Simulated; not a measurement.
# CrSbSr2O6, r2SCAN +U: a self-consistent calculation at fixed positions

Program: an electronic-structure code (development build), plane waves with its own PAW datasets. The cell is a known structure type with other elements put in, at an estimated volume. It was generated, and needn't be a real material.

## Input

Lengths are in Å, energies in eV and positions fractional. Keys for the starting density, mixing and convergence are left out.

```yaml
crystal:
  lattice:
    - [0.0, 3.98894767, 3.98894767]
    - [3.98894767, 0.0, 3.98894767]
    - [3.98894767, 3.98894767, 0.0]
  atoms:
    - { symbol: Cr, position: [0.0, 0.0, 0.0], spin: 3.0 }
    - { symbol: Sb, position: [0.5, 0.5, 0.5] }
    - { symbol: Sr, position: [0.25, 0.25, 0.25] }
    - { symbol: Sr, position: [0.75, 0.75, 0.75] }
    - { symbol: O, position: [0.748185758, 0.251814242, 0.251814242] }
    - { symbol: O, position: [0.251814242, 0.748185758, 0.748185758] }
    - { symbol: O, position: [0.251814242, 0.748185758, 0.251814242] }
    - { symbol: O, position: [0.748185758, 0.251814242, 0.748185758] }
    - { symbol: O, position: [0.251814242, 0.251814242, 0.748185758] }
    - { symbol: O, position: [0.748185758, 0.748185758, 0.251814242] }
kpoints:
  mp_grid: { grid: [4, 4, 4], shift: [0.0, 0.0, 0.0] }
magnetization:
  spin_polarized: true
scf:
  occupations: { method: fermi_dirac, width: 0.0504 }
hamiltonian:
  pseudopotentials: { kind: paw }
  xc: r2scan
  hubbard:
    projectors: all-electron-ortho-atomic
    sites: [{ species: Cr, l: d, u_eff: 5.78 }]
basis:
  ecutwfc: 500
```

## Result

- Free energy: -20410.4705 eV per cell, -2041.0470 eV per atom (its zero depends on the PAW datasets)
- Energy extrapolated to zero smearing: -20410.4705 eV per cell
- Valence electrons: 85
- k-points at the start of the run: 8
- Spin: collinear
- Total spin moment of the cell: about 3.0 μB

Electrons near each atom are the smooth valence density's integral over a sphere (radii in Å: Cr 1.40, Sb 1.40, Sr 1.40, O 0.95). The spheres may overlap, only waves up to 11 Å⁻¹ are summed, and the values aren't ionic charges. The spin moments are the program's own, from other spheres that don't overlap.

| Atom | Electrons | Spin moment, μB |
|---|---|---|
| Cr 1 | 13.66 | 2.52 |
| Sb 2 | 13.97 | 0.00 |
| Sr 3 | 8.01 | 0.00 |
| Sr 4 | 8.01 | 0.00 |
| O 5 | 5.79 | 0.00 |
| O 6 | 5.79 | 0.00 |
| O 7 | 5.79 | 0.00 |
| O 8 | 5.79 | 0.00 |
| O 9 | 5.79 | 0.00 |
| O 10 | 5.79 | 0.00 |

Eigenvalues of the Hubbard occupation matrices (spin up; spin down):

- Cr 1 3d: 0.27 0.27 0.98 0.98 0.98; 0.08 0.08 0.08 0.20 0.20

Long-wave Fourier components of the smooth valence density, as the integral over the cell of the density times exp(-iG·r), in electrons:

| h k l | d, Å | Re | Im |
|---|---|---|---|
| 0 1 0 | 4.606 | -0.40 | 0.00 |
| 1 0 0 | 4.606 | -0.40 | 0.00 |
| 0 0 1 | 4.606 | -0.40 | 0.00 |
| 1 1 1 | 4.606 | -0.40 | 0.00 |
| 0 1 1 | 3.989 | 19.3 | 0.00 |
| 1 0 1 | 3.989 | 19.3 | 0.00 |
| 1 1 0 | 3.989 | 19.3 | 0.00 |
| 0 1 -1 | 2.821 | 16.8 | 0.00 |
| 1 0 -1 | 2.821 | 16.8 | 0.00 |
| 1 -1 0 | 2.821 | 16.8 | 0.00 |
| 1 1 2 | 2.821 | 16.8 | 0.00 |
| 1 2 1 | 2.821 | 16.8 | 0.00 |
| 2 1 1 | 2.821 | 16.8 | 0.00 |
| 0 2 1 | 2.405 | 0.70 | 0.00 |

This state isn't known to be the ground state.
